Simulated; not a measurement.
# H2S, a composed functional: a self-consistent calculation at fixed positions

Program: an electronic-structure code (development build), plane waves with its own PAW datasets. The cell is a known structure type with other elements put in, at an estimated volume, with no exact symmetry. It was generated, and needn't be a real material.

## Input

Lengths are in Å, energies in eV and positions fractional. Keys for the starting density, mixing and convergence are left out.

```yaml
crystal:
  lattice:
    - [0.06644975, 2.81203031, 2.80550764]
    - [2.77550174, 0.06332696, 2.80863142]
    - [2.79598278, 2.83563414, 0.04284592]
  atoms:
    - { symbol: H, position: [0.221139, 0.187725, 0.298065] }
    - { symbol: H, position: [0.704094, 0.772848, 0.798914] }
    - { symbol: S, position: [0.992511, 0.019162, 0.005811] }
kpoints:
  mp_grid: { grid: [3, 3, 3], shift: [0, 0, 0] }
magnetization:
  spin_polarized: false
scf:
  occupations: { method: fermi_dirac }
hamiltonian:
  pseudopotentials: { kind: paw }
  xc:
    exchange: pbe
    correlation: pbe
    exx: { coeff: 0.47, omega: 0.188 }
basis:
  ecutwfc: 420
```

## Result

The hybrid ran on the mesh above. Its free energy and density were then corrected to a 6×6×6 mesh, by adding the change that a PBE run showed between the two meshes.

- Free energy: -929.8269 eV per cell, -309.9423 eV per atom (its zero depends on the PAW datasets)
- Valence electrons: 8
- k-points at the start of the run: 14
- Spin: not polarised

Electrons near each atom are the smooth valence density's integral over a sphere (radii in Å: H 0.66, S 1.32). The spheres may overlap, only waves up to 11 Å⁻¹ are summed, and the values aren't ionic charges.

| Atom | Electrons |
|---|---|
| H 1 | 0.32 |
| H 2 | 0.32 |
| S 3 | 4.96 |

Long-wave Fourier components of the smooth valence density, as the integral over the cell of the density times exp(-iG·r), in electrons:

| h k l | d, Å | Re | Im |
|---|---|---|---|
| 1 1 1 | 3.273 | 2.72 | -0.35 |
| 0 0 1 | 3.206 | 2.83 | -0.09 |
| 0 1 0 | 3.175 | 2.96 | -0.30 |
| 1 0 0 | 3.169 | 2.73 | 0.10 |
| 1 0 1 | 2.791 | 1.41 | 0.08 |
| 1 1 0 | 2.785 | 1.45 | -0.54 |
| 0 1 1 | 2.751 | 1.36 | -0.17 |
| 1 1 2 | 1.991 | 1.11 | -0.25 |
| 2 1 1 | 1.985 | 1.15 | 0.17 |
| 1 2 1 | 1.973 | 1.00 | -0.02 |
| 0 1 -1 | 1.958 | 0.99 | 0.19 |
| 1 0 -1 | 1.942 | 0.98 | 0.36 |
| 1 -1 0 | 1.929 | 0.94 | 0.16 |
| 2 1 2 | 1.704 | 0.30 | 0.03 |

This state isn't known to be the ground state.
